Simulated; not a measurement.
# PdCs2I6, a composed functional +U: a self-consistent calculation at fixed positions

Program: an electronic-structure code (development build), plane waves with its own PAW datasets. The cell matches entry 4300059 of the Crystallography Open Database, at 0.987 times its volume per atom.

## Input

Lengths are in Å, energies in eV and positions fractional. Keys for the starting density, mixing and convergence are left out.

```yaml
crystal:
  lattice:
    - [0.0, 5.642187, 5.642187]
    - [5.642187, 0.0, 5.642187]
    - [5.642187, 5.642187, 0.0]
  atoms:
    - { symbol: Pd, position: [0.0, 0.0, 0.0] }
    - { symbol: Cs, position: [0.25, 0.25, 0.25] }
    - { symbol: Cs, position: [0.75, 0.75, 0.75] }
    - { symbol: I, position: [0.76201, 0.23799, 0.23799] }
    - { symbol: I, position: [0.23799, 0.76201, 0.23799] }
    - { symbol: I, position: [0.23799, 0.76201, 0.76201] }
    - { symbol: I, position: [0.76201, 0.23799, 0.76201] }
    - { symbol: I, position: [0.23799, 0.23799, 0.76201] }
    - { symbol: I, position: [0.76201, 0.76201, 0.23799] }
kpoints:
  mp_grid: { grid: [3, 3, 3], shift: [0.0, 0.0, 0.0] }
magnetization:
  spin_polarized: false
scf:
  occupations: { method: fermi_dirac }
  lower_state_search: "off"
hamiltonian:
  pseudopotentials: { kind: paw }
  xc: { exchange: { slater: 0.9, pbe: 0.1 }, correlation: lda }
  hubbard:
    projectors: all-electron-ortho-atomic
    sites: [{ species: I, l: p, u_eff: 3.52 }]
basis:
  ecutwfc: 420
```

## Result

- Free energy: -62186.2387 eV per cell, -6909.5821 eV per atom (its zero depends on the PAW datasets)
- Energy extrapolated to zero smearing: -62186.2350 eV per cell
- Valence electrons: 138
- k-points at the start of the run: 4
- Spin: not polarised

Electrons near each atom are the smooth valence density's integral over a sphere (radii in Å: Pd 1.40, Cs 1.40, I 1.40). The spheres may overlap, only waves up to 11 Å⁻¹ are summed, and the values aren't ionic charges.

| Atom | Electrons |
|---|---|
| Pd 1 | 17.23 |
| Cs 2 | 6.67 |
| Cs 3 | 6.67 |
| I 4 | 15.11 |
| I 5 | 15.11 |
| I 6 | 15.11 |
| I 7 | 15.11 |
| I 8 | 15.11 |
| I 9 | 15.11 |

Eigenvalues of the Hubbard occupation matrices (for one spin):

- I 4 5p: 0.75 0.98 0.98
- I 5 5p: 0.75 0.98 0.98
- I 6 5p: 0.75 0.98 0.98
- I 7 5p: 0.75 0.98 0.98
- I 8 5p: 0.75 0.98 0.98
- I 9 5p: 0.75 0.98 0.98

Long-wave Fourier components of the smooth valence density, as its integral over the cell times exp(-iG·r), in electrons:

| h k l | d, Å | Re | Im |
|---|---|---|---|
| 0 1 0 | 6.515 | 23.0 | 0.00 |
| 1 0 0 | 6.515 | 23.0 | 0.00 |
| 0 0 1 | 6.515 | 23.0 | 0.00 |
| 1 1 1 | 6.515 | 23.0 | 0.00 |
| 0 1 1 | 5.642 | 32.1 | 0.00 |
| 1 0 1 | 5.642 | 32.1 | 0.00 |
| 1 1 0 | 5.642 | 32.1 | 0.00 |
| 0 1 -1 | 3.990 | -1.46 | 0.00 |
| 1 0 -1 | 3.990 | -1.46 | 0.00 |
| 1 1 2 | 3.990 | -1.46 | 0.00 |
| 1 2 1 | 3.990 | -1.46 | 0.00 |
| 1 -1 0 | 3.990 | -1.46 | 0.00 |
| 2 1 1 | 3.990 | -1.46 | 0.00 |
| 0 2 1 | 3.402 | 10.9 | 0.00 |

This state isn't known to be the ground state.
